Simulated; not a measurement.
# SrPdSn3, a composed functional: a self-consistent calculation at fixed positions

Program: an electronic-structure code (development build), plane waves with its own PAW datasets. The cell is strained, with displaced atoms. It was generated, and needn't be a real material.

## Input

Lengths are in Å, energies in eV and positions fractional. Keys for the starting density, mixing and convergence are left out.

```yaml
crystal:
  lattice:
    - [0.00036, 4.918886, 0.016744]
    - [4.890215, 0.00036, -0.04256]
    - [2.495178, 2.439995, -5.754119]
  atoms:
    - { symbol: Sr, position: [0.02398, 0.031456, 0.971617] }
    - { symbol: Pd, position: [0.642737, 0.633604, 0.752904] }
    - { symbol: Sn, position: [0.7365, 0.23335, 0.545076] }
    - { symbol: Sn, position: [0.239483, 0.720478, 0.50299] }
    - { symbol: Sn, position: [0.388882, 0.411688, 0.186447] }
kpoints:
  mp_grid: { grid: [2, 2, 2], shift: [0, 0, 0] }
magnetization:
  spin_polarized: false
scf:
  occupations: { method: methfessel_paxton, width: 0.2226 }
hamiltonian:
  pseudopotentials: { kind: paw }
  xc: { preset: r2scan0, exx: 0.155 }
basis:
  ecutwfc: 500
```

## Result

The hybrid ran on the mesh above. Its free energy and density were then corrected to a 4×4×3 mesh, by adding the change that an r2SCAN run showed between the two meshes.

- Free energy: -28658.3875 eV per cell, -5731.6775 eV per atom (its zero depends on the PAW datasets)
- Valence electrons: 70
- k-points at the start of the run: 8
- Spin: not polarised

Electrons near each atom are the smooth valence density's integral over a sphere (radii in Å: Sr 1.40, Pd 1.40, Sn 1.40). The spheres may overlap, only waves up to 11 Å⁻¹ are summed, and the values aren't ionic charges.

| Atom | Electrons |
|---|---|
| Sr 1 | 7.96 |
| Pd 2 | 17.43 |
| Sn 3 | 12.22 |
| Sn 4 | 12.20 |
| Sn 5 | 12.28 |

Long-wave Fourier components of the smooth valence density, as its integral over the cell times exp(-iG·r), in electrons:

| h k l | d, Å | Re | Im |
|---|---|---|---|
| 0 0 1 | 5.740 | -10.7 | 9.95 |
| 1 0 0 | 4.532 | -11.1 | 3.67 |
| 0 1 1 | 4.527 | -9.65 | -3.61 |
| 1 0 1 | 4.510 | -17.3 | -3.75 |
| 0 1 0 | 4.471 | -13.3 | 3.92 |
| 1 1 1 | 3.468 | 9.01 | -3.79 |
| 1 -1 0 | 3.467 | 9.01 | 2.09 |
| 0 1 2 | 3.039 | 9.05 | 0.47 |
| 1 0 -1 | 3.030 | 18.1 | -1.31 |
| 1 0 2 | 3.010 | 16.0 | -1.24 |
| 1 -1 -1 | 2.991 | 22.0 | -3.12 |
| 0 1 -1 | 2.989 | 12.6 | -2.18 |
| 1 1 2 | 2.978 | 26.0 | 3.01 |
| 1 1 0 | 2.959 | 20.5 | -1.82 |

This state isn't known to be the ground state.
